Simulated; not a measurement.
# Nb2La3N6, a composed functional: a self-consistent calculation at fixed positions

Program: an electronic-structure code (development build), plane waves with its own PAW datasets. The cell is strained, with displaced atoms. It was generated, and needn't be a real material.

## Input

Lengths are in Å, energies in eV and positions fractional. Keys for the starting density, mixing and convergence are left out.

```yaml
crystal:
  lattice:
    - [0.022876, 4.046195, -0.031005]
    - [4.121756, 0.022876, 0.01638]
    - [2.031758, 2.111305, -9.85988]
  atoms:
    - { symbol: Nb, position: [0.413858, 0.392583, 0.205111] }
    - { symbol: Nb, position: [0.594621, 0.600127, 0.800183] }
    - { symbol: La, position: [0.994333, 0.999065, 0.996248] }
    - { symbol: La, position: [0.826152, 0.818465, 0.350511] }
    - { symbol: La, position: [0.167985, 0.186642, 0.63809] }
    - { symbol: "N", position: [0.305067, 0.309624, 0.401424] }
    - { symbol: "N", position: [0.688134, 0.707433, 0.602215] }
    - { symbol: "N", position: [0.911738, 0.422477, 0.167355] }
    - { symbol: "N", position: [0.424032, 0.916389, 0.170286] }
    - { symbol: "N", position: [0.078162, 0.592923, 0.829998] }
    - { symbol: "N", position: [0.592934, 0.075759, 0.832851] }
kpoints:
  mp_grid: { grid: [5, 5, 2], shift: [0.5, 0.0, 0.0] }
magnetization:
  spin_polarized: false
scf:
  occupations: { method: methfessel_paxton, width: 0.0174 }
  lower_state_search: "off"
hamiltonian:
  pseudopotentials: { kind: paw }
  xc:
    exchange: { pbe: { weight: 1.0, kappa: 1.19, mu: 0.2505 } }
    correlation: pbesol
basis:
  ecutwfc: 420
```

## Result

- Free energy: -30413.0500 eV per cell, -2764.8227 eV per atom (its zero depends on the PAW datasets)
- Energy extrapolated to zero smearing: -30413.0500 eV per cell
- Valence electrons: 89
- k-points at the start of the run: 26
- Spin: not polarised

Electrons near each atom are the smooth valence density's integral over a sphere (radii in Å: Nb 1.40, La 1.40, N 1.02). The spheres may overlap, only waves up to 11 Å⁻¹ are summed, and the values aren't ionic charges.

| Atom | Electrons |
|---|---|
| Nb 1 | 12.07 |
| Nb 2 | 12.02 |
| La 3 | 8.32 |
| La 4 | 8.28 |
| La 5 | 8.28 |
| N 6 | 4.91 |
| N 7 | 4.86 |
| N 8 | 4.99 |
| N 9 | 4.96 |
| N 10 | 4.99 |
| N 11 | 4.96 |

Long-wave Fourier components of the smooth valence density, as its integral over the cell times exp(-iG·r), in electrons:

| h k l | d, Å | Re | Im |
|---|---|---|---|
| 0 0 1 | 9.851 | 6.47 | -0.23 |
| 0 0 2 | 4.926 | -19.1 | 0.59 |
| 0 1 0 | 4.041 | -5.40 | 0.32 |
| 0 1 1 | 4.027 | -5.12 | 0.76 |
| 1 0 1 | 3.975 | -4.64 | 1.92 |
| 1 0 0 | 3.951 | -5.85 | 1.25 |
| 0 1 -1 | 3.504 | 7.37 | 0.35 |
| 0 1 2 | 3.478 | 6.10 | -0.83 |
| 1 0 2 | 3.469 | 7.52 | -0.85 |
| 1 0 -1 | 3.421 | 5.87 | 0.38 |
| 0 0 3 | 3.284 | -11.1 | 1.80 |
| 1 1 1 | 2.904 | 17.6 | 0.28 |
| 1 -1 0 | 2.871 | 17.3 | 0.22 |
| 0 1 -2 | 2.860 | 15.8 | -0.39 |

This state isn't known to be the ground state.
